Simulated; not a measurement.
# K3, PBE: a self-consistent calculation at fixed positions

Program: an electronic-structure code (development build), plane waves with its own PAW datasets. The system is an isolated atom, molecule or cluster in a periodic box.

## Input

Lengths are in Å, energies in eV and positions fractional. Keys for the starting density, mixing and convergence are left out.

```yaml
crystal:
  lattice:
    - [16.390243, 0.0, 0.0]
    - [0.0, 15.472442, 0.0]
    - [0.0, 0.0, 14.384191]
  atoms:
    - { symbol: K, position: [0.459055497, 0.578738344, 0.590083484] }
    - { symbol: K, position: [0.359745583, 0.381085112, 0.492467663] }
    - { symbol: K, position: [0.640254417, 0.618914888, 0.409916516] }
kpoints:
  mp_grid: { grid: [1, 1, 1], shift: [0.0, 0.0, 0.0] }
magnetization:
  spin_polarized: true
scf:
  occupations: { method: gaussian, width: 0.0766 }
hamiltonian:
  pseudopotentials: { kind: paw }
  xc: pbe
basis:
  ecutwfc: 420
```

## Result

- Free energy: -4611.5601 eV per cell, -1537.1867 eV per atom (its zero depends on the PAW datasets)
- Energy extrapolated to zero smearing: -4611.5601 eV per cell
- Valence electrons: 27
- k-points at the start of the run: 1
- Spin: collinear
- Total spin moment of the cell: about -1.0 μB

Electrons near each atom are the smooth valence density's integral over a sphere (radii in Å: K 1.40). The spheres may overlap, only waves up to 11 Å⁻¹ are summed, and the values aren't ionic charges. The spin moments are the program's own, from other spheres that don't overlap.

| Atom | Electrons | Spin moment, μB |
|---|---|---|
| K 1 | 7.80 | -0.01 |
| K 2 | 7.80 | -0.08 |
| K 3 | 7.79 | -0.12 |

Long-wave Fourier components of the smooth valence density, as its integral over the cell times exp(-iG·r), in electrons:

| h k l | d, Å | Re | Im |
|---|---|---|---|
| 1 0 0 | 16.390 | -19.6 | -2.21 |
| 0 1 0 | 15.472 | -20.4 | 4.13 |
| 0 0 1 | 14.384 | -23.3 | -0.36 |
| 1 1 0 | 11.251 | 7.32 | -1.92 |
| 1 -1 0 | 11.251 | 22.9 | 5.82 |
| 1 0 1 | 10.811 | 21.1 | 1.57 |
| 1 0 -1 | 10.811 | 12.5 | 3.98 |
| 0 1 1 | 10.535 | 18.4 | -2.94 |
| 0 1 -1 | 10.535 | 16.9 | -2.13 |
| 1 1 1 | 8.862 | -8.94 | 4.76 |
| 1 1 -1 | 8.862 | -2.95 | -4.01 |
| 1 -1 1 | 8.862 | -23.4 | -6.38 |
| 1 -1 -1 | 8.862 | -16.5 | -3.49 |
| 2 0 0 | 8.195 | 4.02 | 3.87 |

This state isn't known to be the ground state.
